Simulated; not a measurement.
# F4Ni2, LC-ωPBE: a self-consistent calculation at fixed positions

Program: an electronic-structure code (development build), plane waves with its own PAW datasets. The cell matches entry 2100984 of the Crystallography Open Database, at 1.038 times its volume per atom.

## Input

Lengths are in Å, energies in eV and positions fractional. Keys for the starting density, mixing and convergence are left out.

```yaml
crystal:
  lattice:
    - [4.70761902, 0.0, 0.0]
    - [0.0, 4.70761902, 0.0]
    - [0.0, 0.0, 3.12201088]
  atoms:
    - { symbol: F, position: [0.30369, 0.30369, 0.0] }
    - { symbol: F, position: [0.19631, 0.80369, 0.5] }
    - { symbol: F, position: [0.69631, 0.69631, 0.0] }
    - { symbol: F, position: [0.80369, 0.19631, 0.5] }
    - { symbol: Ni, position: [0.0, 0.0, 0.0], spin: 2.0 }
    - { symbol: Ni, position: [0.5, 0.5, 0.5], spin: 2.0 }
kpoints:
  mp_grid: { grid: [2, 2, 4], shift: [0, 0, 0] }
magnetization:
  spin_polarized: true
scf:
  occupations: { method: cold, width: 0.1657 }
  lower_state_search: full
hamiltonian:
  pseudopotentials: { kind: paw }
  xc: lc_wpbe
basis:
  ecutwfc: 420
```

## Result

The hybrid ran on the mesh above. Its free energy and density were then corrected to a 4×4×6 mesh, by adding the change that a PBE run showed between the two meshes.

- Free energy: -14919.1092 eV per cell, -2486.5182 eV per atom (its zero depends on the PAW datasets)
- Valence electrons: 64
- Spin: collinear
- Total spin moment of the cell: about 0.0 μB

Electrons near each atom are the smooth valence density's integral over a sphere (radii in Å: F 0.96, Ni 1.38). The spheres may overlap, only waves up to 11 Å⁻¹ are summed, and the values aren't ionic charges. The spin moments are the program's own, from other spheres that don't overlap.

| Atom | Electrons | Spin moment, μB |
|---|---|---|
| F 1 | 6.76 | 0.03 |
| F 2 | 6.76 | -0.03 |
| F 3 | 6.76 | 0.03 |
| F 4 | 6.76 | -0.03 |
| Ni 5 | 17.43 | -1.76 |
| Ni 6 | 17.43 | 1.76 |

Long-wave Fourier components of the smooth valence density, as its integral over the cell times exp(-iG·r), in electrons:

| h k l | d, Å | Re | Im |
|---|---|---|---|
| 1 1 0 | 3.329 | 30.4 | 0.00 |
| 1 -1 0 | 3.329 | 30.4 | 0.00 |
| 0 1 1 | 2.602 | 18.3 | 0.00 |
| 0 1 -1 | 2.602 | 18.3 | 0.00 |
| 1 0 1 | 2.602 | 18.3 | 0.00 |
| 1 0 -1 | 2.602 | 18.3 | 0.00 |
| 0 2 0 | 2.354 | 9.02 | 0.00 |
| 2 0 0 | 2.354 | 9.02 | 0.00 |
| 1 1 1 | 2.277 | -16.2 | 0.00 |
| 1 1 -1 | 2.277 | -16.2 | 0.00 |
| 1 -1 1 | 2.277 | 16.2 | 0.00 |
| 1 -1 -1 | 2.277 | 16.2 | 0.00 |
| 1 2 0 | 2.105 | 9.95 | 0.00 |
| 1 -2 0 | 2.105 | -9.95 | 0.00 |

This state isn't known to be the ground state.
